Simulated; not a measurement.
# Bi4Pd3, PBEsol: a self-consistent calculation at fixed positions

Program: an electronic-structure code (development build), plane waves with its own PAW datasets. The cell is a crystal's, with a point defect. It was generated, and needn't be a real material.

## Input

Lengths are in Å, energies in eV and positions fractional. Keys for the starting density, mixing and convergence are left out.

```yaml
crystal:
  lattice:
    - [6.677614, 3.356932, 0.0054]
    - [-0.011731, 6.737326, -0.036944]
    - [0.011936, -0.018472, 3.355573]
  atoms:
    - { symbol: Bi, position: [0.263735, 0.122579, 0.496021] }
    - { symbol: Bi, position: [0.244315, 0.626788, 0.486634] }
    - { symbol: Bi, position: [0.761282, 0.366259, 0.484881] }
    - { symbol: Bi, position: [0.748674, 0.883211, 0.492542] }
    - { symbol: Pd, position: [0.006252, 0.994287, 0.019267] }
    - { symbol: Pd, position: [0.49711, 0.257559, 0.027672] }
    - { symbol: Pd, position: [0.500581, 0.745362, 0.983231] }
kpoints:
  mp_grid: { grid: [3, 3, 5], shift: [0.0, 0.0, 0.0] }
magnetization:
  spin_polarized: false
scf:
  occupations: { method: fermi_dirac }
  lower_state_search: "off"
hamiltonian:
  pseudopotentials: { kind: paw }
  xc: pbesol
basis:
  ecutwfc: 420
```

## Result

- Free energy: -69689.0202 eV per cell, -9955.5743 eV per atom (its zero depends on the PAW datasets)
- Energy extrapolated to zero smearing: -69688.9645 eV per cell
- Valence electrons: 114
- k-points at the start of the run: 23
- Spin: not polarised

Electrons near each atom are the smooth valence density's integral over a sphere (radii in Å: Bi 1.40, Pd 1.40). The spheres may overlap, only waves up to 11 Å⁻¹ are summed, and the values aren't ionic charges.

| Atom | Electrons |
|---|---|
| Bi 1 | 12.91 |
| Bi 2 | 12.91 |
| Bi 3 | 12.88 |
| Bi 4 | 12.90 |
| Pd 5 | 17.39 |
| Pd 6 | 17.39 |
| Pd 7 | 17.33 |

Long-wave Fourier components of the smooth valence density, as its integral over the cell times exp(-iG·r), in electrons:

| h k l | d, Å | Re | Im |
|---|---|---|---|
| 1 0 0 | 6.683 | -16.2 | -0.86 |
| 0 1 0 | 6.024 | 16.0 | -0.11 |
| 1 1 0 | 6.008 | 16.3 | 1.03 |
| 1 -1 0 | 3.722 | 12.5 | -0.66 |
| 2 1 0 | 3.711 | 14.9 | 0.46 |
| 1 2 0 | 3.369 | 2.75 | 1.01 |
| 0 0 1 | 3.355 | 2.48 | -4.61 |
| 2 0 0 | 3.342 | 2.99 | 1.36 |
| 0 2 0 | 3.012 | -11.6 | 1.19 |
| 1 0 1 | 3.007 | -11.5 | -1.29 |
| 2 2 0 | 3.004 | -11.8 | -0.04 |
| 1 0 -1 | 2.990 | -11.7 | 0.05 |
| 0 1 -1 | 2.948 | 12.9 | 1.77 |
| 1 1 -1 | 2.938 | 9.10 | 1.17 |

This state isn't known to be the ground state.
